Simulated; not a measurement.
# ThPd2Ge2, HSE06: a self-consistent calculation at fixed positions

Program: an electronic-structure code (development build), plane waves with its own PAW datasets. The cell is strained, with displaced atoms. It was generated, and needn't be a real material.

## Input

Lengths are in Å, energies in eV and positions fractional. Keys for the starting density, mixing and convergence are left out.

```yaml
crystal:
  lattice:
    - [0.001724, 4.235193, -0.000671]
    - [4.237702, 0.001724, 0.004885]
    - [2.113967, 2.119248, -4.986616]
  atoms:
    - { symbol: Th, position: [0.985843, 0.019508, 0.021044] }
    - { symbol: Pd, position: [0.753916, 0.257144, 0.486749] }
    - { symbol: Pd, position: [0.274439, 0.759899, 0.483588] }
    - { symbol: Ge, position: [0.401455, 0.362268, 0.236001] }
    - { symbol: Ge, position: [0.642202, 0.628263, 0.742029] }
kpoints:
  mp_grid: { grid: [3, 3, 2], shift: [0, 0, 0] }
magnetization:
  spin_polarized: false
scf:
  occupations: { method: fermi_dirac }
hamiltonian:
  pseudopotentials: { kind: paw }
  xc: hse06
basis:
  ecutwfc: 420
```

## Result

The hybrid ran on the mesh above. Its free energy and density were then corrected to a 5×5×4 mesh, by adding the change that a PBE run showed between the two meshes.

- Free energy: -35782.6512 eV per cell, -7156.5302 eV per atom (its zero depends on the PAW datasets)
- Valence electrons: 76
- k-points at the start of the run: 10
- Spin: not polarised

Electrons near each atom are the smooth valence density's integral over a sphere (radii in Å: Th 1.40, Pd 1.40, Ge 1.40). The spheres may overlap, only waves up to 11 Å⁻¹ are summed, and the values aren't ionic charges.

| Atom | Electrons |
|---|---|
| Th 1 | 8.45 |
| Pd 2 | 17.72 |
| Pd 3 | 17.72 |
| Ge 4 | 13.49 |
| Ge 5 | 13.36 |

Long-wave Fourier components of the smooth valence density, as its integral over the cell times exp(-iG·r), in electrons:

| h k l | d, Å | Re | Im |
|---|---|---|---|
| 0 0 1 | 4.989 | -22.4 | -3.84 |
| 0 1 0 | 3.904 | -8.76 | -1.19 |
| 1 0 1 | 3.899 | -8.07 | 0.81 |
| 1 0 0 | 3.898 | -11.9 | 2.89 |
| 0 1 1 | 3.897 | -10.9 | -3.14 |
| 1 1 1 | 2.997 | -0.39 | -0.20 |
| 1 -1 0 | 2.994 | -0.77 | -1.60 |
| 0 1 -1 | 2.619 | 15.2 | -0.42 |
| 1 0 2 | 2.616 | 14.2 | -0.55 |
| 1 0 -1 | 2.615 | 15.8 | -2.13 |
| 0 1 2 | 2.613 | 13.5 | 0.85 |
| 1 1 0 | 2.571 | 22.2 | -2.93 |
| 1 -1 1 | 2.570 | 21.8 | 1.48 |
| 1 1 2 | 2.567 | 23.7 | 0.18 |

This state isn't known to be the ground state.
